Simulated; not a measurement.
# AuCl5Rh, PBE +U with spin-orbit coupling: a self-consistent calculation at fixed positions

Program: an electronic-structure code (development build), plane waves with its own PAW datasets. The cell is a known structure type with other elements put in, then strained and with its atoms displaced. It was generated, and needn't be a real material.

## Input

Lengths are in Å, energies in eV and positions fractional. Keys for the starting density, mixing and convergence are left out.

```yaml
crystal:
  lattice:
    - [7.293888, 0.348262, -0.215667]
    - [0.355575, 6.407126, 0.065288]
    - [-0.950885, -1.426224, 4.444451]
  atoms:
    - { symbol: Au, position: [0.970751, 0.985713, 0.990541] }
    - { symbol: Cl, position: [0.125651, 0.263693, 0.805551] }
    - { symbol: Cl, position: [0.915399, 0.750809, 0.195258] }
    - { symbol: Cl, position: [0.516907, 0.476251, 0.512358] }
    - { symbol: Cl, position: [0.67859, 0.148282, 0.839256] }
    - { symbol: Cl, position: [0.313512, 0.90169, 0.117862] }
    - { symbol: Rh, position: [0.52059, 0.503475, 0.02509], spin: 1, spin_axis: [-0.19962, -0.2994, 0.93301] }
kpoints:
  mp_grid: { grid: [3, 3, 4], shift: [0.0, 0.0, 0.0] }
magnetization:
  noncollinear: true
  spin_orbit: true
scf:
  occupations: { method: cold, width: 0.0671 }
hamiltonian:
  pseudopotentials: { kind: paw_fr }
  xc: pbe
  hubbard:
    projectors: all-electron-ortho-atomic
    sites: [{ species: Rh, l: d, u: 3.63, j: 0.49 }]
basis:
  ecutwfc: 420
```

## Result

- Free energy: -24987.9244 eV per cell, -3569.7035 eV per atom (its zero depends on the PAW datasets)
- Energy extrapolated to zero smearing: -24987.9269 eV per cell
- Valence electrons: 71
- k-points at the start of the run: 36
- Spin: spinor wavefunctions
- Total spin moment of the cell: about (-0.9, -0.8, -0.3) μB

Electrons near each atom are the smooth valence density's integral over a sphere (radii in Å: Au 1.40, Cl 1.28, Rh 1.40). The spheres may overlap, only waves up to 11 Å⁻¹ are summed, and the values aren't ionic charges. The spin moments are the program's own, under a smooth weight round each atom that overlaps its neighbours', so an atom can show some of a neighbour's spin and they needn't add up to the total.

| Atom | Electrons | Spin moment (x, y, z), μB |
|---|---|---|
| Au 1 | 17.84 | 0.00, 0.00, 0.00 |
| Cl 2 | 6.06 | 0.02, 0.01, 0.00 |
| Cl 3 | 6.31 | 0.00, -0.01, 0.00 |
| Cl 4 | 6.21 | -0.04, -0.03, -0.03 |
| Cl 5 | 6.20 | 0.00, 0.00, 0.00 |
| Cl 6 | 6.08 | 0.02, 0.02, 0.01 |
| Rh 7 | 15.75 | -0.77, -0.63, -0.28 |

Eigenvalues of the Hubbard occupation matrices (spin and orbital together):

- Rh 7 4d: 0.09 0.28 0.68 0.88 0.97 0.98 0.99 0.99 0.99 0.99

Long-wave Fourier components of the smooth valence density, as its integral over the cell times exp(-iG·r), in electrons:

| h k l | d, Å | Re | Im |
|---|---|---|---|
| 1 0 0 | 7.086 | 0.11 | 4.28 |
| 0 1 0 | 6.117 | 3.66 | -0.42 |
| 1 1 0 | 4.707 | 30.2 | 2.88 |
| 1 -1 0 | 4.558 | 29.8 | -3.57 |
| 0 0 1 | 4.430 | 32.7 | 0.09 |
| 0 1 -1 | 4.204 | -3.82 | 0.41 |
| 1 0 -1 | 4.198 | 7.44 | 1.18 |
| 1 1 -1 | 4.053 | 21.4 | 1.80 |
| 2 0 0 | 3.543 | 24.2 | -0.03 |
| 1 0 1 | 3.430 | 4.37 | 3.54 |
| 1 -1 1 | 3.295 | 8.68 | -1.62 |
| 0 1 1 | 3.182 | 19.0 | 3.55 |
| 2 0 -1 | 3.126 | 5.61 | 5.14 |
| 2 1 0 | 3.110 | -17.4 | 11.5 |

This state isn't known to be the ground state.
